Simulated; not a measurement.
# TeK2Br6, a composed functional: a self-consistent calculation at fixed positions

Program: an electronic-structure code (development build), plane waves with its own PAW datasets. The cell is a known structure type with other elements put in, at an estimated volume. It was generated, and needn't be a real material.

## Input

Lengths are in Å, energies in eV and positions fractional. Keys for the starting density, mixing and convergence are left out.

```yaml
crystal:
  lattice:
    - [0.0, 7.3649, 0.0]
    - [7.3649, 0.0, 0.0]
    - [3.68245, 3.68245, -5.207817]
  atoms:
    - { symbol: Te, position: [0.0, 0.0, 0.0] }
    - { symbol: K, position: [0.25, 0.75, 0.5] }
    - { symbol: K, position: [0.75, 0.25, 0.5] }
    - { symbol: Br, position: [0.25, 0.25, 0.5] }
    - { symbol: Br, position: [0.75, 0.75, 0.5] }
    - { symbol: Br, position: [0.251, 0.251, 0.0] }
    - { symbol: Br, position: [0.251, 0.749, 0.0] }
    - { symbol: Br, position: [0.749, 0.749, 0.0] }
    - { symbol: Br, position: [0.749, 0.251, 0.0] }
kpoints:
  mp_grid: { grid: [3, 3, 4], shift: [0.0, 0.0, 0.0] }
magnetization:
  spin_polarized: false
scf:
  occupations: { method: fermi_dirac }
  lower_state_search: "off"
hamiltonian:
  pseudopotentials: { kind: paw }
  xc: { exchange: r2scan, correlation: pbe }
basis:
  ecutwfc: 500
```

## Result

- Free energy: -26844.2393 eV per cell, -2982.6933 eV per atom (its zero depends on the PAW datasets)
- Energy extrapolated to zero smearing: -26844.2393 eV per cell
- Valence electrons: 76
- k-points at the start of the run: 14
- Spin: not polarised

Electrons near each atom are the smooth valence density's integral over a sphere (radii in Å: Te 1.40, K 1.40, Br 1.40). The spheres may overlap, only waves up to 11 Å⁻¹ are summed, and the values aren't ionic charges.

| Atom | Electrons |
|---|---|
| Te 1 | 13.95 |
| K 2 | 7.79 |
| K 3 | 7.79 |
| Br 4 | 6.15 |
| Br 5 | 6.15 |
| Br 6 | 6.15 |
| Br 7 | 6.15 |
| Br 8 | 6.15 |
| Br 9 | 6.15 |

Long-wave Fourier components of the smooth valence density, as its integral over the cell times exp(-iG·r), in electrons:

| h k l | d, Å | Re | Im |
|---|---|---|---|
| 0 1 0 | 6.013 | 13.3 | 0.00 |
| 1 0 0 | 6.013 | 13.3 | 0.00 |
| 0 1 1 | 6.013 | 13.3 | 0.00 |
| 1 0 1 | 6.013 | 13.3 | 0.00 |
| 0 0 1 | 5.208 | 9.24 | 0.00 |
| 1 1 1 | 5.208 | 9.23 | 0.00 |
| 1 -1 0 | 5.208 | 9.23 | 0.00 |
| 1 1 0 | 3.683 | 14.5 | 0.00 |
| 1 -1 1 | 3.683 | 14.5 | 0.00 |
| 1 -1 -1 | 3.683 | 14.5 | 0.00 |
| 1 1 2 | 3.683 | 14.5 | 0.00 |
| 0 2 1 | 3.682 | 14.5 | 0.00 |
| 2 0 1 | 3.682 | 14.5 | 0.00 |
| 0 1 -1 | 3.140 | 9.48 | 0.00 |

This state isn't known to be the ground state.
